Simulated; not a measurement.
# ClLiSnPd, r2SCAN: a self-consistent calculation at fixed positions

Program: an electronic-structure code (development build), plane waves with its own PAW datasets. The cell is a known structure type with other elements put in, then strained and with its atoms displaced. It was generated, and needn't be a real material.

## Input

Lengths are in Å, energies in eV and positions fractional. Keys for the starting density, mixing and convergence are left out.

```yaml
crystal:
  lattice:
    - [-0.018133, 3.314736, 3.220077]
    - [3.208352, -0.004049, 3.205993]
    - [3.249701, 3.342, -0.045397]
  atoms:
    - { symbol: Cl, position: [0.489245, 0.488647, 0.521965] }
    - { symbol: Li, position: [0.744539, 0.767776, 0.718732] }
    - { symbol: Sn, position: [0.980838, 0.98144, 0.003497] }
    - { symbol: Pd, position: [0.217668, 0.265076, 0.260422] }
kpoints:
  mp_grid: { grid: [5, 5, 5], shift: [0.5, 0.0, 0.5] }
magnetization:
  spin_polarized: false
scf:
  occupations: { method: fermi_dirac }
  lower_state_search: "off"
hamiltonian:
  pseudopotentials: { kind: paw }
  xc: r2scan
basis:
  ecutwfc: 500
```

## Result

- Free energy: -14314.0707 eV per cell, -3578.5177 eV per atom (its zero depends on the PAW datasets)
- Energy extrapolated to zero smearing: -14314.0517 eV per cell
- Valence electrons: 42
- k-points at the start of the run: 63
- Spin: not polarised

Electrons near each atom are the smooth valence density's integral over a sphere (radii in Å: Cl 1.28, Li 1.40, Sn 1.40, Pd 1.40). The spheres may overlap, only waves up to 11 Å⁻¹ are summed, and the values aren't ionic charges.

| Atom | Electrons |
|---|---|
| Cl 1 | 6.24 |
| Li 2 | 2.65 |
| Sn 3 | 12.29 |
| Pd 4 | 17.26 |

Long-wave Fourier components of the smooth valence density, as its integral over the cell times exp(-iG·r), in electrons:

| h k l | d, Å | Re | Im |
|---|---|---|---|
| 0 0 1 | 3.817 | 3.90 | -11.2 |
| 1 0 0 | 3.775 | 7.76 | -10.4 |
| 0 1 0 | 3.752 | 4.04 | -10.7 |
| 1 1 1 | 3.746 | 4.57 | 13.6 |
| 1 0 1 | 3.330 | -1.56 | -1.59 |
| 0 1 1 | 3.238 | -1.57 | 2.37 |
| 1 1 0 | 3.235 | -1.89 | 1.40 |
| 0 1 -1 | 2.332 | 19.0 | 0.56 |
| 1 1 2 | 2.329 | 19.0 | 1.19 |
| 1 -1 0 | 2.313 | 18.6 | 2.91 |
| 1 0 -1 | 2.310 | 18.5 | 3.46 |
| 2 1 1 | 2.310 | 18.4 | 4.64 |
| 1 2 1 | 2.268 | 18.2 | 1.68 |
| 1 0 2 | 2.010 | 3.89 | 6.80 |

This state isn't known to be the ground state.
